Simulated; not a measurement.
# Gd2S8Ge2K2, BLYP: a self-consistent calculation at fixed positions

Program: an electronic-structure code (development build), plane waves with its own PAW datasets. The cell is a known structure type with other elements put in, then strained and with its atoms displaced. It was generated, and needn't be a real material.

## Input

Lengths are in Å, energies in eV and positions fractional. Keys for the starting density, mixing and convergence are left out.

```yaml
crystal:
  lattice:
    - [6.301429, -0.049408, 0.004368]
    - [-0.050729, 6.628522, -0.096631]
    - [-2.579046, -0.097439, 8.067298]
  atoms:
    - { symbol: Gd, position: [0.272738, 0.014914, 0.55877] }
    - { symbol: Gd, position: [0.776185, 0.503582, 0.447256] }
    - { symbol: S, position: [0.993765, 0.262898, 0.280593] }
    - { symbol: S, position: [0.990086, 0.76901, 0.717563] }
    - { symbol: S, position: [0.053947, 0.292484, 0.732813] }
    - { symbol: S, position: [0.943179, 0.765634, 0.251971] }
    - { symbol: S, position: [0.406422, 0.517698, 0.129967] }
    - { symbol: S, position: [0.602146, 0.047039, 0.85445] }
    - { symbol: S, position: [0.572695, 0.081873, 0.4018] }
    - { symbol: S, position: [0.420112, 0.595004, 0.565898] }
    - { symbol: Ge, position: [0.220036, 0.552068, 0.321721] }
    - { symbol: Ge, position: [0.760061, 0.03344, 0.681252] }
    - { symbol: K, position: [0.244709, 0.017491, 0.050452] }
    - { symbol: K, position: [0.728402, 0.497889, 0.93855] }
kpoints:
  mp_grid: { grid: [3, 3, 3], shift: [0.5, 0.0, 0.5] }
magnetization:
  spin_polarized: false
scf:
  occupations: { method: fermi_dirac, width: 0.0238 }
  lower_state_search: "off"
hamiltonian:
  pseudopotentials: { kind: paw }
  xc: blyp
basis:
  ecutwfc: 420
```

## Result

- Free energy: -37658.5945 eV per cell, -2689.8996 eV per atom (its zero depends on the PAW datasets)
- Energy extrapolated to zero smearing: -37658.5618 eV per cell
- Valence electrons: 130
- k-points at the start of the run: 14
- Spin: not polarised

Electrons near each atom are the smooth valence density's integral over a sphere (radii in Å: Gd 1.40, S 1.32, Ge 1.40, K 1.40). The spheres may overlap, only waves up to 11 Å⁻¹ are summed, and the values aren't ionic charges.

| Atom | Electrons |
|---|---|
| Gd 1 | 15.80 |
| Gd 2 | 15.78 |
| S 3 | 5.35 |
| S 4 | 5.37 |
| S 5 | 5.29 |
| S 6 | 5.38 |
| S 7 | 5.30 |
| S 8 | 5.58 |
| S 9 | 5.35 |
| S 10 | 5.54 |
| Ge 11 | 13.49 |
| Ge 12 | 13.48 |
| K 13 | 7.84 |
| K 14 | 7.87 |

Long-wave Fourier components of the smooth valence density, as its integral over the cell times exp(-iG·r), in electrons:

| h k l | d, Å | Re | Im |
|---|---|---|---|
| 0 0 1 | 8.066 | -31.7 | 0.49 |
| 0 1 0 | 6.626 | -0.40 | -1.08 |
| 1 0 0 | 6.002 | 5.12 | 0.65 |
| 1 0 -1 | 5.720 | 13.2 | 2.75 |
| 0 1 -1 | 5.195 | -5.02 | -29.3 |
| 0 1 1 | 5.048 | 5.34 | 26.9 |
| 1 -1 0 | 4.502 | -8.75 | -10.8 |
| 1 1 0 | 4.397 | -0.93 | -8.31 |
| 1 -1 -1 | 4.334 | 9.44 | 1.77 |
| 1 1 -1 | 4.326 | 2.08 | 5.16 |
| 1 0 1 | 4.237 | -16.8 | -2.39 |
| 0 0 2 | 4.033 | 3.00 | 0.03 |
| 1 0 -2 | 3.950 | -3.40 | -3.64 |
| 1 -1 1 | 3.623 | 6.83 | 4.03 |

This state isn't known to be the ground state.
